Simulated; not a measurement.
# GeTi, PBE: a self-consistent calculation at fixed positions

Program: an electronic-structure code (development build), plane waves with its own PAW datasets. The cell is a known structure type with other elements put in, then strained and with its atoms displaced. It was generated, and needn't be a real material.

## Input

Lengths are in Å, energies in eV and positions fractional. Keys for the starting density, mixing and convergence are left out.

```yaml
crystal:
  lattice:
    - [3.451307, 0.008583, 0.016238]
    - [0.008583, 3.482088, 0.01184]
    - [0.016238, 0.01184, 3.468031]
  atoms:
    - { symbol: Ge, position: [0.955863, 0.000583, 0.017879] }
    - { symbol: Ti, position: [0.466241, 0.478485, 0.478653] }
kpoints:
  mp_grid: { grid: [5, 5, 5], shift: [0.0, 0.0, 0.5] }
magnetization:
  spin_polarized: false
scf:
  occupations: { method: methfessel_paxton, width: 0.0941 }
  lower_state_search: "off"
hamiltonian:
  pseudopotentials: { kind: paw }
  xc: pbe
basis:
  ecutwfc: 420
```

## Result

- Free energy: -6794.5890 eV per cell, -3397.2945 eV per atom (its zero depends on the PAW datasets)
- Energy extrapolated to zero smearing: -6794.5889 eV per cell
- Valence electrons: 26
- k-points at the start of the run: 63
- Spin: not polarised

Electrons near each atom are the smooth valence density's integral over a sphere (radii in Å: Ge 1.40, Ti 1.40). The spheres may overlap, only waves up to 11 Å⁻¹ are summed, and the values aren't ionic charges.

| Atom | Electrons |
|---|---|
| Ge 1 | 12.76 |
| Ti 2 | 10.52 |

Long-wave Fourier components of the smooth valence density, as its integral over the cell times exp(-iG·r), in electrons:

| h k l | d, Å | Re | Im |
|---|---|---|---|
| 0 1 0 | 3.482 | 2.47 | -1.14 |
| 0 0 1 | 3.468 | 2.39 | -2.28 |
| 1 0 0 | 3.451 | 2.18 | 1.17 |
| 0 1 1 | 2.466 | 14.3 | 0.64 |
| 1 0 1 | 2.458 | 14.1 | 3.44 |
| 1 1 0 | 2.457 | 13.9 | 4.35 |
| 0 1 -1 | 2.449 | 14.4 | 0.92 |
| 1 -1 0 | 2.445 | 14.1 | 2.80 |
| 1 0 -1 | 2.435 | 13.8 | 3.66 |
| 1 1 1 | 2.016 | 2.88 | -1.08 |
| 1 -1 1 | 2.000 | 2.41 | 0.21 |
| 1 -1 -1 | 1.997 | 1.84 | 3.03 |
| 1 1 -1 | 1.994 | 1.97 | 1.69 |
| 0 2 0 | 1.741 | 10.4 | 1.03 |

This state isn't known to be the ground state.
